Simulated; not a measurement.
# Zn2As2Ca, PBEsol: a self-consistent calculation at fixed positions

Program: an electronic-structure code (development build), plane waves with its own PAW datasets. The cell is a crystal's, with a point defect. It was generated, and needn't be a real material.

## Input

Lengths are in Å, energies in eV and positions fractional. Keys for the starting density, mixing and convergence are left out.

```yaml
crystal:
  lattice:
    - [4.063713, -0.047076, 0.013082]
    - [-2.072625, 3.785194, -0.011401]
    - [0.022035, -0.009452, 7.193515]
  atoms:
    - { symbol: Zn, position: [0.349649, 0.666483, 0.247694] }
    - { symbol: As, position: [0.659837, 0.330534, 0.749017] }
    - { symbol: Ca, position: [0.980469, 0.984118, 0.013788] }
    - { symbol: Zn, position: [0.31907, 0.648667, 0.621104] }
    - { symbol: As, position: [0.686277, 0.341722, 0.371048] }
kpoints:
  mp_grid: { grid: [5, 5, 3], shift: [0.0, 0.5, 0.0] }
magnetization:
  spin_polarized: false
scf:
  occupations: { method: fermi_dirac }
  lower_state_search: "off"
hamiltonian:
  pseudopotentials: { kind: paw }
  xc: pbesol
basis:
  ecutwfc: 420
```

## Result

- Free energy: -17982.7853 eV per cell, -3596.5571 eV per atom (its zero depends on the PAW datasets)
- Energy extrapolated to zero smearing: -17982.7596 eV per cell
- Valence electrons: 64
- k-points at the start of the run: 38
- Spin: not polarised

Electrons near each atom are the smooth valence density's integral over a sphere (radii in Å: Zn 1.40, As 1.40, Ca 1.40). The spheres may overlap, only waves up to 11 Å⁻¹ are summed, and the values aren't ionic charges.

| Atom | Electrons |
|---|---|
| Zn 1 | 11.40 |
| As 2 | 14.09 |
| Ca 3 | 8.45 |
| Zn 4 | 11.18 |
| As 5 | 13.97 |

Long-wave Fourier components of the smooth valence density, as its integral over the cell times exp(-iG·r), in electrons:

| h k l | d, Å | Re | Im |
|---|---|---|---|
| 0 0 1 | 7.193 | -8.76 | -0.39 |
| 0 1 0 | 3.761 | -15.5 | -3.22 |
| 1 -1 0 | 3.609 | -13.4 | -2.42 |
| 0 0 2 | 3.597 | -14.3 | 0.44 |
| 1 0 0 | 3.542 | -13.2 | 4.60 |
| 0 1 -1 | 3.336 | 8.00 | 2.49 |
| 0 1 1 | 3.329 | 19.5 | 1.14 |
| 1 -1 1 | 3.234 | 18.6 | 0.18 |
| 1 -1 -1 | 3.217 | 7.18 | 1.37 |
| 1 0 1 | 3.183 | 7.69 | -0.94 |
| 1 0 -1 | 3.172 | 14.5 | 0.21 |
| 0 1 -2 | 2.603 | -0.90 | 3.43 |
| 0 1 2 | 2.596 | 27.1 | 1.41 |
| 1 -1 2 | 2.556 | 26.5 | -0.33 |

This state isn't known to be the ground state.
